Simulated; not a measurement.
# EuHg5, PBE: a self-consistent calculation at fixed positions

Program: an electronic-structure code (development build), plane waves with its own PAW datasets. The cell is a known structure type with other elements put in, then strained and with its atoms displaced. It was generated, and needn't be a real material.

## Input

Lengths are in Å, energies in eV and positions fractional. Keys for the starting density, mixing and convergence are left out.

```yaml
crystal:
  lattice:
    - [3.161355, 5.543591, -0.01753]
    - [-3.205455, 5.569052, -0.010243]
    - [-0.005725, -0.012598, 4.986499]
  atoms:
    - { symbol: Eu, position: [0.981965, 0.009502, 0.96537] }
    - { symbol: Hg, position: [0.487656, 0.474888, 0.540937] }
    - { symbol: Hg, position: [0.504398, 0.998804, 0.467048] }
    - { symbol: Hg, position: [0.017341, 0.496382, 0.493305] }
    - { symbol: Hg, position: [0.355493, 0.321093, 0.046769] }
    - { symbol: Hg, position: [0.646234, 0.667742, 0.026486] }
kpoints:
  mp_grid: { grid: [3, 3, 4], shift: [0.5, 0.0, 0.5] }
magnetization:
  spin_polarized: false
scf:
  occupations: { method: fermi_dirac }
  lower_state_search: "off"
hamiltonian:
  pseudopotentials: { kind: paw }
  xc: pbe
basis:
  ecutwfc: 420
```

## Result

- Free energy: -77827.1723 eV per cell, -12971.1954 eV per atom (its zero depends on the PAW datasets)
- Energy extrapolated to zero smearing: -77826.6666 eV per cell
- Valence electrons: 117
- k-points at the start of the run: 18
- Spin: not polarised

Electrons near each atom are the smooth valence density's integral over a sphere (radii in Å: Eu 1.40, Hg 1.40). The spheres may overlap, only waves up to 11 Å⁻¹ are summed, and the values aren't ionic charges.

| Atom | Electrons |
|---|---|
| Eu 1 | 14.61 |
| Hg 2 | 18.55 |
| Hg 3 | 18.56 |
| Hg 4 | 18.53 |
| Hg 5 | 18.60 |
| Hg 6 | 18.54 |

Long-wave Fourier components of the smooth valence density, as its integral over the cell times exp(-iG·r), in electrons:

| h k l | d, Å | Re | Im |
|---|---|---|---|
| 1 1 0 | 5.556 | -18.3 | 6.13 |
| 0 1 0 | 5.543 | -19.2 | -4.34 |
| 1 0 0 | 5.505 | -24.6 | -1.02 |
| 0 0 1 | 4.986 | -3.76 | -4.56 |
| 1 1 -1 | 3.720 | 13.6 | -17.4 |
| 0 1 -1 | 3.708 | 13.0 | 2.25 |
| 0 1 1 | 3.706 | 11.1 | 1.09 |
| 1 0 -1 | 3.704 | 8.84 | -1.20 |
| 1 1 1 | 3.702 | 14.8 | 7.46 |
| 1 0 1 | 3.688 | 6.06 | 9.09 |
| 1 2 0 | 3.213 | 24.3 | -4.08 |
| 2 1 0 | 3.191 | 23.2 | 0.20 |
| 1 -1 0 | 3.183 | 22.6 | 1.83 |
| 2 2 0 | 2.778 | 27.4 | 2.89 |

This state isn't known to be the ground state.
